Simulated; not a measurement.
# Sn2W, PBE: a self-consistent calculation at fixed positions

Program: an electronic-structure code (development build), plane waves with its own PAW datasets. The cell is a known structure type with other elements put in, then strained and with its atoms displaced. It was generated, and needn't be a real material.

## Input

Lengths are in Å, energies in eV and positions fractional. Keys for the starting density, mixing and convergence are left out.

```yaml
crystal:
  lattice:
    - [0.001379, 3.704747, 0.000254]
    - [3.708918, 0.001379, 0.000287]
    - [1.854795, 1.852749, -4.573416]
  atoms:
    - { symbol: Sn, position: [0.324715, 0.342063, 0.326689] }
    - { symbol: Sn, position: [0.663707, 0.686389, 0.667613] }
    - { symbol: W, position: [0.007256, 0.997415, 0.003972] }
kpoints:
  mp_grid: { grid: [5, 5, 4], shift: [0.5, 0.0, 0.0] }
magnetization:
  spin_polarized: false
scf:
  occupations: { method: fermi_dirac }
  lower_state_search: "off"
hamiltonian:
  pseudopotentials: { kind: paw }
  xc: pbe
basis:
  ecutwfc: 420
```

## Result

- Free energy: -22431.8449 eV per cell, -7477.2816 eV per atom (its zero depends on the PAW datasets)
- Energy extrapolated to zero smearing: -22431.8264 eV per cell
- Valence electrons: 42
- k-points at the start of the run: 51
- Spin: not polarised

Electrons near each atom are the smooth valence density's integral over a sphere (radii in Å: Sn 1.40, W 1.40). The spheres may overlap, only waves up to 11 Å⁻¹ are summed, and the values aren't ionic charges.

| Atom | Electrons |
|---|---|
| Sn 1 | 12.35 |
| Sn 2 | 12.33 |
| W 3 | 12.16 |

Long-wave Fourier components of the smooth valence density, as its integral over the cell times exp(-iG·r), in electrons:

| h k l | d, Å | Re | Im |
|---|---|---|---|
| 0 0 1 | 4.574 | 0.10 | -0.45 |
| 0 1 0 | 3.437 | -0.07 | 0.91 |
| 0 1 1 | 3.437 | -1.52 | 0.65 |
| 1 0 0 | 3.434 | -0.37 | -0.71 |
| 1 0 1 | 3.434 | -1.30 | -1.13 |
| 1 1 1 | 2.622 | 20.4 | -0.84 |
| 1 -1 0 | 2.620 | 20.3 | 1.41 |
| 0 1 -1 | 2.356 | 17.8 | -1.15 |
| 0 1 2 | 2.355 | 17.9 | -0.86 |
| 1 0 -1 | 2.354 | 17.9 | 0.13 |
| 1 0 2 | 2.354 | 17.8 | 0.42 |
| 0 0 2 | 2.287 | -1.86 | -0.48 |
| 1 1 0 | 2.275 | -1.79 | 0.21 |
| 1 1 2 | 2.275 | -0.18 | -0.30 |

This state isn't known to be the ground state.
